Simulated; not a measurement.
# Cu2O6V2, PBE +U: a self-consistent calculation at fixed positions

Program: an electronic-structure code (development build), plane waves with its own PAW datasets. The cell is strained, with displaced atoms. It was generated, and needn't be a real material.

## Input

Lengths are in Å, energies in eV and positions fractional. Keys for the starting density, mixing and convergence are left out.

```yaml
crystal:
  lattice:
    - [2.524833, 4.403198, 0.008768]
    - [-2.587852, 4.439581, -0.009786]
    - [0.038547, -2.948148, 4.828138]
  atoms:
    - { symbol: Cu, position: [0.130982, 0.129711, 0.457384] }
    - { symbol: Cu, position: [0.829306, 0.864886, 0.576997] }
    - { symbol: O, position: [0.475651, 0.691024, 0.234417] }
    - { symbol: O, position: [0.046917, 0.458209, 0.21248] }
    - { symbol: O, position: [0.73634, 0.073445, 0.226582] }
    - { symbol: O, position: [0.565113, 0.265551, 0.749099] }
    - { symbol: O, position: [0.941874, 0.544973, 0.755691] }
    - { symbol: O, position: [0.297853, 0.907006, 0.784428] }
    - { symbol: V, position: [0.356154, 0.356631, 0.029393] }
    - { symbol: V, position: [0.673976, 0.618729, 0.949706] }
kpoints:
  mp_grid: { grid: [4, 4, 4], shift: [0.5, 0.5, 0.5] }
magnetization:
  spin_polarized: true
scf:
  occupations: { method: fermi_dirac }
hamiltonian:
  pseudopotentials: { kind: paw }
  xc: pbe
  hubbard:
    projectors: all-electron-ortho-atomic
    sites:
      - { species: Cu, l: d, u_eff: 6.07 }
      - { species: V, l: d, u_eff: 6.69 }
basis:
  ecutwfc: 420
```

## Result

- Free energy: -22466.2565 eV per cell, -2246.6256 eV per atom (its zero depends on the PAW datasets)
- Energy extrapolated to zero smearing: -22466.2523 eV per cell
- Valence electrons: 100
- k-points at the start of the run: 32
- Spin: collinear
- Total spin moment of the cell: about 0.0 μB

Electrons near each atom are the smooth valence density's integral over a sphere (radii in Å: Cu 1.40, O 0.95, V 1.40). The spheres may overlap, only waves up to 11 Å⁻¹ are summed, and the values aren't ionic charges. The spin moments are the program's own, from other spheres that don't overlap.

| Atom | Electrons | Spin moment, μB |
|---|---|---|
| Cu 1 | 18.42 | -0.61 |
| Cu 2 | 18.55 | -0.64 |
| O 3 | 5.73 | -0.12 |
| O 4 | 5.68 | -0.12 |
| O 5 | 5.65 | -0.22 |
| O 6 | 5.75 | -0.15 |
| O 7 | 5.74 | -0.14 |
| O 8 | 5.68 | -0.10 |
| V 9 | 12.87 | 0.84 |
| V 10 | 13.20 | 0.84 |

Long-wave Fourier components of the smooth valence density, as its integral over the cell times exp(-iG·r), in electrons:

| h k l | d, Å | Re | Im |
|---|---|---|---|
| 0 0 1 | 4.828 | -6.99 | 4.76 |
| 0 1 0 | 4.249 | 5.13 | -0.33 |
| 1 1 -1 | 4.229 | 6.08 | 5.03 |
| 1 0 0 | 4.216 | 6.16 | 5.20 |
| 0 1 -1 | 3.804 | -21.9 | -1.82 |
| 1 1 0 | 3.773 | -12.8 | -1.21 |
| 1 0 -1 | 3.749 | -16.4 | -0.81 |
| 1 0 1 | 2.804 | -31.3 | -1.20 |
| 1 1 -2 | 2.801 | -32.7 | -7.69 |
| 0 1 1 | 2.801 | -36.0 | 1.63 |
| 1 2 -1 | 2.569 | 29.6 | 6.20 |
| 1 -1 0 | 2.556 | 28.2 | 1.12 |
| 2 1 -1 | 2.538 | 26.6 | 8.67 |
| 0 1 -2 | 2.435 | 0.05 | -2.03 |

This state isn't known to be the ground state.
